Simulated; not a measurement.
# Ga8Na2, LDA: a self-consistent calculation at fixed positions

Program: an electronic-structure code (development build), plane waves with its own PAW datasets. The cell is strained, with displaced atoms. It was generated, and needn't be a real material.

## Input

Lengths are in Å, energies in eV and positions fractional. Keys for the starting density, mixing and convergence are left out.

```yaml
crystal:
  lattice:
    - [-2.125858, 2.124014, 5.672505]
    - [4.246219, 0.001646, -0.002696]
    - [0.003293, 8.535435, -0.013618]
  atoms:
    - { symbol: Ga, position: [0.805543, 0.386732, 0.291187] }
    - { symbol: Ga, position: [0.743906, 0.35902, 0.811455] }
    - { symbol: Ga, position: [0.207545, 0.665833, 0.22143] }
    - { symbol: Ga, position: [0.231279, 0.605978, 0.693062] }
    - { symbol: Na, position: [0.99408, 0.046246, 0.976073] }
    - { symbol: Na, position: [0.938973, 0.050127, 0.513645] }
    - { symbol: Ga, position: [0.522859, 0.301917, 0.605348] }
    - { symbol: Ga, position: [0.485325, 0.259151, 0.120335] }
    - { symbol: Ga, position: [0.51823, 0.678434, 0.850808] }
    - { symbol: Ga, position: [0.483825, 0.701021, 0.36961] }
kpoints:
  mp_grid: { grid: [3, 5, 3], shift: [0.5, 0.0, 0.0] }
magnetization:
  spin_polarized: false
scf:
  occupations: { method: fermi_dirac }
  lower_state_search: "off"
hamiltonian:
  pseudopotentials: { kind: paw }
  xc: lda
basis:
  ecutwfc: 420
```

## Result

- Free energy: -32589.1697 eV per cell, -3258.9170 eV per atom (its zero depends on the PAW datasets)
- Energy extrapolated to zero smearing: -32589.1228 eV per cell
- Valence electrons: 122
- k-points at the start of the run: 23
- Spin: not polarised

Electrons near each atom are the smooth valence density's integral over a sphere (radii in Å: Ga 1.40, Na 1.40). The spheres may overlap, only waves up to 11 Å⁻¹ are summed, and the values aren't ionic charges.

| Atom | Electrons |
|---|---|
| Ga 1 | 12.09 |
| Ga 2 | 12.27 |
| Ga 3 | 12.16 |
| Ga 4 | 12.03 |
| Na 5 | 8.23 |
| Na 6 | 8.29 |
| Ga 7 | 12.13 |
| Ga 8 | 12.01 |
| Ga 9 | 12.18 |
| Ga 10 | 12.02 |

Long-wave Fourier components of the smooth valence density, as its integral over the cell times exp(-iG·r), in electrons:

| h k l | d, Å | Re | Im |
|---|---|---|---|
| 0 0 1 | 7.998 | -2.54 | 0.98 |
| 1 0 0 | 5.675 | -22.5 | 3.83 |
| 1 0 1 | 5.653 | -3.27 | -3.70 |
| 1 0 -1 | 4.013 | 4.96 | 3.98 |
| 0 0 2 | 3.999 | -20.6 | 2.69 |
| 1 0 2 | 3.990 | -13.6 | 5.11 |
| 1 -1 0 | 3.979 | -10.7 | 3.68 |
| 0 1 0 | 3.975 | -25.4 | -4.80 |
| 0 1 1 | 3.749 | 5.83 | -4.91 |
| 1 -1 1 | 3.748 | -1.01 | 2.12 |
| 1 -1 -1 | 3.401 | 6.45 | -15.0 |
| 0 1 -1 | 3.397 | 0.26 | -0.41 |
| 2 0 1 | 3.028 | 9.68 | -6.20 |
| 0 1 2 | 3.011 | 13.3 | -14.4 |

This state isn't known to be the ground state.
